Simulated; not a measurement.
# Co4O8H4, PBE: a self-consistent calculation at fixed positions

Program: an electronic-structure code (development build), plane waves with its own PAW datasets. The cell is a known structure type with other elements put in, at an estimated volume. It was generated, and needn't be a real material.

## Input

Lengths are in Å, energies in eV and positions fractional. Keys for the starting density, mixing and convergence are left out.

```yaml
crystal:
  lattice:
    - [9.853278, 0.0, 0.0]
    - [0.0, 2.988098, 0.0]
    - [0.0, 0.0, 4.555635]
  atoms:
    - { symbol: Co, position: [0.8524, 0.25, 0.0501] }
    - { symbol: Co, position: [0.6476, 0.75, 0.5501] }
    - { symbol: Co, position: [0.3524, 0.25, 0.4499] }
    - { symbol: Co, position: [0.1476, 0.75, 0.9499] }
    - { symbol: O, position: [0.2014, 0.25, 0.7032] }
    - { symbol: O, position: [0.2986, 0.75, 0.2032] }
    - { symbol: O, position: [0.7014, 0.25, 0.7968] }
    - { symbol: O, position: [0.7986, 0.75, 0.2968] }
    - { symbol: O, position: [0.0523, 0.25, 0.2033] }
    - { symbol: O, position: [0.4477, 0.75, 0.7033] }
    - { symbol: O, position: [0.5523, 0.25, 0.2967] }
    - { symbol: O, position: [0.9477, 0.75, 0.7967] }
    - { symbol: H, position: [0.0818, 0.25, 0.4065] }
    - { symbol: H, position: [0.4182, 0.75, 0.9065] }
    - { symbol: H, position: [0.5818, 0.25, 0.0935] }
    - { symbol: H, position: [0.9182, 0.75, 0.5935] }
kpoints:
  mp_grid: { grid: [2, 6, 4], shift: [0.0, 0.0, 0.0] }
magnetization:
  spin_polarized: false
scf:
  occupations: { method: fermi_dirac }
  lower_state_search: "off"
hamiltonian:
  pseudopotentials: { kind: paw }
  xc: pbe
basis:
  ecutwfc: 420
```

## Result

- Free energy: -25102.6255 eV per cell, -1568.9141 eV per atom (its zero depends on the PAW datasets)
- Energy extrapolated to zero smearing: -25102.5266 eV per cell
- Valence electrons: 120
- k-points at the start of the run: 24
- Spin: not polarised

Electrons near each atom are the smooth valence density's integral over a sphere (radii in Å: Co 1.39, O 0.95, H 0.66). The spheres may overlap, only waves up to 11 Å⁻¹ are summed, and the values aren't ionic charges.

| Atom | Electrons |
|---|---|
| Co 1 | 17.09 |
| Co 2 | 17.09 |
| Co 3 | 17.09 |
| Co 4 | 17.09 |
| O 5 | 5.62 |
| O 6 | 5.62 |
| O 7 | 5.62 |
| O 8 | 5.62 |
| O 9 | 5.81 |
| O 10 | 5.81 |
| O 11 | 5.81 |
| O 12 | 5.81 |
| H 13 | 1.05 |
| H 14 | 1.05 |
| H 15 | 1.05 |
| H 16 | 1.05 |

Long-wave Fourier components of the smooth valence density, as the integral over the cell of the density times exp(-iG·r), in electrons:

| h k l | d, Å | Re | Im |
|---|---|---|---|
| 2 0 0 | 4.927 | -15.7 | 0.00 |
| 1 0 1 | 4.135 | 34.1 | 0.00 |
| 1 0 -1 | 4.135 | 34.1 | 0.00 |
| 2 0 1 | 3.345 | 13.7 | 0.00 |
| 2 0 -1 | 3.345 | -13.7 | 0.00 |
| 3 0 1 | 2.664 | -35.2 | 0.00 |
| 3 0 -1 | 2.664 | -35.2 | 0.00 |
| 2 1 0 | 2.555 | 23.6 | 0.00 |
| 2 -1 0 | 2.555 | -23.6 | 0.00 |
| 0 1 1 | 2.499 | -15.0 | 0.00 |
| 0 1 -1 | 2.499 | 15.0 | 0.00 |
| 4 0 0 | 2.463 | -29.3 | 0.00 |
| 1 1 1 | 2.422 | 37.0 | 0.00 |
| 1 1 -1 | 2.422 | 37.0 | 0.00 |

This state isn't known to be the ground state. Spin polarisation was switched off, and a magnetic state may lie much lower.
